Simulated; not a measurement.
# NH3, r2SCAN: a self-consistent calculation at fixed positions

Program: an electronic-structure code (development build), plane waves with its own PAW datasets. The system is an isolated atom, molecule or cluster in a periodic box.

## Input

Lengths are in Å, energies in eV and positions fractional. Keys for the starting density, mixing and convergence are left out.

```yaml
crystal:
  lattice:
    - [10.408773, 0.0, 0.0]
    - [0.0, 11.432384, 0.0]
    - [0.0, 0.0, 11.2633]
  atoms:
    - { symbol: "N", position: [0.523914548, 0.514095686, 0.487442008] }
    - { symbol: H, position: [0.477492948, 0.517328325, 0.563278521] }
    - { symbol: H, position: [0.527425098, 0.430262423, 0.463973444] }
    - { symbol: H, position: [0.472574902, 0.569737577, 0.436721479] }
kpoints:
  mp_grid: { grid: [1, 1, 1], shift: [0.0, 0.0, 0.0] }
magnetization:
  spin_polarized: false
scf:
  occupations: { method: gaussian, width: 0.0118 }
  lower_state_search: "off"
hamiltonian:
  pseudopotentials: { kind: paw }
  xc: r2scan
basis:
  ecutwfc: 500
```

## Result

- Free energy: -433.5345 eV per cell, -108.3836 eV per atom (its zero depends on the PAW datasets)
- Energy extrapolated to zero smearing: -433.5345 eV per cell
- Valence electrons: 8
- k-points at the start of the run: 1
- Spin: not polarised

Electrons near each atom are the smooth valence density's integral over a sphere (radii in Å: N 1.02, H 0.66). The spheres may overlap, only waves up to 11 Å⁻¹ are summed, and the values aren't ionic charges.

| Atom | Electrons |
|---|---|
| N 1 | 5.53 |
| H 2 | 1.04 |
| H 3 | 1.00 |
| H 4 | 0.98 |

Long-wave Fourier components of the smooth valence density, as its integral over the cell times exp(-iG·r), in electrons:

| h k l | d, Å | Re | Im |
|---|---|---|---|
| 0 1 0 | 11.432 | -7.59 | 0.58 |
| 0 0 1 | 11.263 | -7.60 | -0.59 |
| 1 0 0 | 10.409 | -7.57 | 0.74 |
| 0 1 1 | 8.024 | 7.27 | 0.00 |
| 0 1 -1 | 8.024 | 7.17 | -1.08 |
| 1 1 0 | 7.697 | 7.19 | -1.25 |
| 1 -1 0 | 7.697 | 7.19 | -0.16 |
| 1 0 1 | 7.644 | 7.26 | -0.16 |
| 1 0 -1 | 7.644 | 7.13 | -1.28 |
| 1 1 1 | 6.355 | -6.96 | 0.67 |
| 1 1 -1 | 6.355 | -6.72 | 1.72 |
| 1 -1 1 | 6.355 | -6.86 | -0.31 |
| 1 -1 -1 | 6.355 | -6.82 | 0.67 |
| 0 2 0 | 5.716 | 6.51 | -1.05 |

This state isn't known to be the ground state.
